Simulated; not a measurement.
# Ca4Se4, PBE: a self-consistent calculation at fixed positions

Program: an electronic-structure code (development build), plane waves with its own PAW datasets. The cell is strained, with displaced atoms. It was generated, and needn't be a real material.

## Input

Lengths are in Å, energies in eV and positions fractional. Keys for the starting density, mixing and convergence are left out.

```yaml
crystal:
  lattice:
    - [-2.874117, 5.745739, 2.873761]
    - [2.874664, -2.873123, 5.748576]
    - [2.875288, 2.873513, -0.000117]
  atoms:
    - { symbol: Ca, position: [0.041508, 0.96686, 0.97683] }
    - { symbol: Ca, position: [0.022198, 0.491271, 0.489616] }
    - { symbol: Ca, position: [0.468097, 0.724565, 0.834406] }
    - { symbol: Ca, position: [0.515404, 0.296669, 0.32439] }
    - { symbol: Se, position: [0.281941, 0.379208, 0.889227] }
    - { symbol: Se, position: [0.248071, 0.874099, 0.382356] }
    - { symbol: Se, position: [0.750882, 0.119486, 0.646632] }
    - { symbol: Se, position: [0.733982, 0.606955, 0.114088] }
kpoints:
  mp_grid: { grid: [3, 3, 5], shift: [0.5, 0.5, 0.0] }
magnetization:
  spin_polarized: false
scf:
  occupations: { method: fermi_dirac }
  lower_state_search: "off"
hamiltonian:
  pseudopotentials: { kind: paw }
  xc: pbe
basis:
  ecutwfc: 420
```

## Result

- Free energy: -29157.3882 eV per cell, -3644.6735 eV per atom (its zero depends on the PAW datasets)
- Energy extrapolated to zero smearing: -29157.3882 eV per cell
- Valence electrons: 104
- k-points at the start of the run: 23
- Spin: not polarised

Electrons near each atom are the smooth valence density's integral over a sphere (radii in Å: Ca 1.40, Se 1.40). The spheres may overlap, only waves up to 11 Å⁻¹ are summed, and the values aren't ionic charges.

| Atom | Electrons |
|---|---|
| Ca 1 | 8.58 |
| Ca 2 | 8.48 |
| Ca 3 | 8.68 |
| Ca 4 | 8.75 |
| Se 5 | 15.32 |
| Se 6 | 15.29 |
| Se 7 | 15.08 |
| Se 8 | 15.25 |

Long-wave Fourier components of the smooth valence density, as its integral over the cell times exp(-iG·r), in electrons:

| h k l | d, Å | Re | Im |
|---|---|---|---|
| 0 1 0 | 6.933 | -5.10 | 0.98 |
| 1 0 0 | 6.636 | -4.37 | -3.88 |
| 1 -1 0 | 5.274 | 2.41 | -3.54 |
| 1 1 0 | 4.425 | 9.96 | 0.73 |
| 0 0 1 | 3.887 | 2.57 | 1.68 |
| 1 0 1 | 3.886 | -4.05 | -0.11 |
| 0 1 1 | 3.467 | -1.16 | 9.38 |
| 0 2 0 | 3.466 | 4.79 | 5.12 |
| 1 -1 1 | 3.466 | 2.71 | 1.69 |
| 0 1 -1 | 3.319 | -23.7 | 1.44 |
| 1 1 1 | 3.319 | -23.5 | -3.29 |
| 1 -2 0 | 3.319 | -24.4 | 0.87 |
| 2 0 0 | 3.318 | -22.9 | -1.45 |
| 2 -1 0 | 3.219 | -5.13 | -3.37 |

This state isn't known to be the ground state.
